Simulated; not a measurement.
# U2O4F4, r2SCAN +U: a self-consistent calculation at fixed positions

Program: an electronic-structure code (development build), plane waves with its own PAW datasets. The cell matches entry 9009152 of the Crystallography Open Database, at 1.000 times its volume per atom.

## Input

Lengths are in Å, energies in eV and positions fractional. Keys for the starting density, mixing and convergence are left out.

```yaml
crystal:
  lattice:
    - [2.103, -1.21417, 10.46134]
    - [-2.103, 1.21417, 5.23067]
    - [2.103, 3.64251, 0.0]
  atoms:
    - { symbol: U, position: [0.0, 0.0, 0.0], spin: 2.0 }
    - { symbol: U, position: [0.5, 0.0, 0.5], spin: 2.0 }
    - { symbol: O, position: [0.122, 0.122, 0.0] }
    - { symbol: O, position: [0.622, 0.122, 0.5] }
    - { symbol: O, position: [0.378, 0.878, 0.5] }
    - { symbol: O, position: [0.878, 0.878, 0.0] }
    - { symbol: F, position: [0.294, 0.294, 0.0] }
    - { symbol: F, position: [0.794, 0.294, 0.5] }
    - { symbol: F, position: [0.206, 0.706, 0.5] }
    - { symbol: F, position: [0.706, 0.706, 0.0] }
kpoints:
  mp_grid: { grid: [3, 5, 4], shift: [0.5, 0.5, 0.0] }
magnetization:
  spin_polarized: true
scf:
  occupations: { method: fermi_dirac, width: 0.0522 }
hamiltonian:
  pseudopotentials: { kind: paw }
  xc: r2scan
  hubbard:
    projectors: all-electron-ortho-atomic
    sites: [{ species: U, l: f, u: 4.78, j: 0.43 }]
basis:
  ecutwfc: 500
```

## Result

- Free energy: -33713.5174 eV per cell, -3371.3517 eV per atom (its zero depends on the PAW datasets)
- Energy extrapolated to zero smearing: -33713.5174 eV per cell
- Valence electrons: 80
- k-points at the start of the run: 24
- Spin: collinear, with every site's spin moment under 0.01 μB

Electrons near each atom are the smooth valence density's integral over a sphere (radii in Å: U 1.40, O 0.95, F 0.96). The spheres may overlap, only waves up to 11 Å⁻¹ are summed, and the values aren't ionic charges.

| Atom | Electrons |
|---|---|
| U 1 | 11.17 |
| U 2 | 11.17 |
| O 3 | 5.62 |
| O 4 | 5.62 |
| O 5 | 5.62 |
| O 6 | 5.62 |
| F 7 | 6.73 |
| F 8 | 6.73 |
| F 9 | 6.73 |
| F 10 | 6.73 |

Long-wave Fourier components of the smooth valence density, as the integral over the cell of the density times exp(-iG·r), in electrons:

| h k l | d, Å | Re | Im |
|---|---|---|---|
| 2 1 0 | 5.231 | 23.3 | 0.00 |
| 1 0 1 | 3.548 | 21.2 | 0.00 |
| 1 0 -1 | 3.548 | 21.2 | 0.00 |
| 0 1 0 | 3.548 | 21.2 | 0.00 |
| 1 1 -1 | 3.304 | -6.44 | 0.00 |
| 1 1 1 | 3.304 | -6.44 | 0.00 |
| 2 0 0 | 3.304 | -6.43 | 0.00 |
| 3 1 1 | 2.669 | 1.53 | 0.00 |
| 3 1 -1 | 2.669 | 1.53 | 0.00 |
| 2 2 0 | 2.669 | 1.53 | 0.00 |
| 4 2 0 | 2.615 | 7.63 | 0.00 |
| 3 2 1 | 2.378 | -23.7 | 0.00 |
| 3 2 -1 | 2.378 | -23.7 | 0.00 |
| 4 1 0 | 2.378 | -23.7 | 0.00 |

This state isn't known to be the ground state. An open f shell has many self-consistent states, and a run often ends in a higher one.
